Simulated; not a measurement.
# Se2Fe2, r2SCAN: a self-consistent calculation at fixed positions

Program: an electronic-structure code (development build), plane waves with its own PAW datasets. The cell is a known structure type with other elements put in, at an estimated volume. It was generated, and needn't be a real material.

## Input

Lengths are in Å, energies in eV and positions fractional. Keys for the starting density, mixing and convergence are left out.

```yaml
crystal:
  lattice:
    - [2.664067, 2.664067, 5.328134]
    - [-2.664067, 2.664067, 0.0]
    - [2.664067, 2.664067, 0.0]
  atoms:
    - { symbol: Se, position: [0.0, 0.5, 0.5], spin: 0.0 }
    - { symbol: Se, position: [0.5, 0.0, 0.5], spin: 0.0 }
    - { symbol: Fe, position: [0.0, 0.0, 0.0], spin: -4.0 }
    - { symbol: Fe, position: [0.5, 0.5, 0.0], spin: 4.0 }
kpoints:
  mp_grid: { grid: [4, 5, 6], shift: [0.5, 0.0, 0.0] }
magnetization:
  spin_polarized: true
scf:
  occupations: { method: methfessel_paxton, width: 0.1372 }
hamiltonian:
  pseudopotentials: { kind: paw }
  xc: r2scan
basis:
  ecutwfc: 500
```

## Result

- Free energy: -19928.4842 eV per cell, -4982.1211 eV per atom (its zero depends on the PAW datasets)
- Energy extrapolated to zero smearing: -19928.4844 eV per cell
- Valence electrons: 64
- k-points at the start of the run: 60 (the crystal's symmetry wasn't imposed)
- Spin: collinear
- Total spin moment of the cell: about 0.0 μB

Electrons near each atom are the smooth valence density's integral over a sphere (radii in Å: Se 1.40, Fe 1.40). The spheres may overlap, only waves up to 11 Å⁻¹ are summed, and the values aren't ionic charges. The spin moments are the program's own, from other spheres that don't overlap.

| Atom | Electrons | Spin moment, μB |
|---|---|---|
| Se 1 | 15.23 | -0.04 |
| Se 2 | 15.23 | 0.04 |
| Fe 3 | 15.05 | -3.51 |
| Fe 4 | 15.05 | 3.51 |

Long-wave Fourier components of the smooth valence density, as the integral over the cell of the density times exp(-iG·r), in electrons:

| h k l | d, Å | Re | Im |
|---|---|---|---|
| 0 0 1 | 3.076 | 0.80 | 0.00 |
| 1 1 0 | 3.076 | 0.72 | 0.00 |
| 1 -1 0 | 3.076 | 0.72 | 0.00 |
| 2 0 1 | 3.076 | 0.65 | 0.00 |
| 1 1 1 | 2.664 | 41.1 | 0.00 |
| 1 -1 1 | 2.664 | 41.1 | 0.00 |
| 2 0 0 | 2.664 | 41.2 | 0.00 |
| 0 1 1 | 2.383 | 0.17 | 0.00 |
| 0 1 -1 | 2.383 | -0.17 | 0.00 |
| 2 1 1 | 2.383 | -0.03 | 0.00 |
| 2 -1 1 | 2.383 | 0.03 | 0.00 |
| 2 1 0 | 2.175 | -0.14 | 0.00 |
| 2 -1 0 | 2.175 | 0.13 | 0.00 |
| 0 2 0 | 1.884 | 30.5 | 0.00 |

This state isn't known to be the ground state.
